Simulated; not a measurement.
# Cr2Sb2Ga2Ti2Co4, a composed functional: a self-consistent calculation at fixed positions

Program: an electronic-structure code (development build), plane waves with its own PAW datasets. The cell is a stack of two films. It was generated, and needn't be a real material.

## Input

Lengths are in Å, energies in eV and positions fractional. Keys for the starting density, mixing and convergence are left out.

```yaml
crystal:
  lattice:
    - [4.10766, 0.001018, 0.003775]
    - [0.001183, 4.76654, -0.00327]
    - [0.009306, -0.00694, 10.080863]
  atoms:
    - { symbol: Cr, position: [0.634025, 0.380985, 0.210124] }
    - { symbol: Cr, position: [0.650637, 0.88562, 0.185694] }
    - { symbol: Sb, position: [0.156664, 0.600775, 0.334032] }
    - { symbol: Sb, position: [0.149885, 0.128986, 0.061192] }
    - { symbol: Ga, position: [0.074317, 0.831226, 0.63964] }
    - { symbol: Ga, position: [0.551743, 0.348789, 0.888181] }
    - { symbol: Ti, position: [0.576128, 0.356419, 0.639025] }
    - { symbol: Ti, position: [0.067593, 0.855934, 0.877819] }
    - { symbol: Co, position: [0.060921, 0.36437, 0.523053] }
    - { symbol: Co, position: [0.568663, 0.834629, 0.765013] }
    - { symbol: Co, position: [0.563892, 0.857203, 0.509017] }
    - { symbol: Co, position: [0.089652, 0.348784, 0.75798] }
kpoints:
  mp_grid: { grid: [5, 4, 2], shift: [0.5, 0.5, 0.0] }
magnetization:
  spin_polarized: false
scf:
  occupations: { method: gaussian, width: 0.0272 }
  lower_state_search: "off"
hamiltonian:
  pseudopotentials: { kind: paw }
  xc: { exchange: r2scan, correlation: pbe }
basis:
  ecutwfc: 500
```

## Result

- Free energy: -52864.6271 eV per cell, -4405.3856 eV per atom (its zero depends on the PAW datasets)
- Energy extrapolated to zero smearing: -52864.6242 eV per cell
- Valence electrons: 176
- k-points at the start of the run: 20
- Spin: not polarised

Electrons near each atom are the smooth valence density's integral over a sphere (radii in Å: Cr 1.40, Sb 1.40, Ga 1.40, Ti 1.40, Co 1.39). The spheres may overlap, only waves up to 11 Å⁻¹ are summed, and the values aren't ionic charges.

| Atom | Electrons |
|---|---|
| Cr 1 | 13.44 |
| Cr 2 | 13.35 |
| Sb 3 | 13.39 |
| Sb 4 | 13.53 |
| Ga 5 | 12.52 |
| Ga 6 | 12.26 |
| Ti 7 | 11.27 |
| Ti 8 | 11.39 |
| Co 9 | 17.06 |
| Co 10 | 17.06 |
| Co 11 | 16.53 |
| Co 12 | 17.12 |

Long-wave Fourier components of the smooth valence density, as its integral over the cell times exp(-iG·r), in electrons:

| h k l | d, Å | Re | Im |
|---|---|---|---|
| 0 0 1 | 10.081 | -13.4 | 27.6 |
| 0 0 2 | 5.040 | -18.1 | -13.8 |
| 0 1 0 | 4.766 | -3.79 | -0.01 |
| 0 1 -1 | 4.311 | 12.2 | -15.3 |
| 0 1 1 | 4.307 | 14.7 | -9.81 |
| 1 0 0 | 4.108 | -2.46 | -3.23 |
| 1 0 1 | 3.806 | 3.18 | 8.15 |
| 1 0 -1 | 3.801 | -12.7 | -3.81 |
| 0 1 -2 | 3.466 | 18.0 | 3.94 |
| 0 1 2 | 3.461 | 2.63 | -19.7 |
| 0 0 3 | 3.360 | -28.7 | 6.55 |
| 1 0 2 | 3.187 | 18.9 | -9.62 |
| 1 0 -2 | 3.181 | 0.71 | -12.2 |
| 1 1 0 | 3.112 | -17.6 | -5.72 |

This state isn't known to be the ground state.
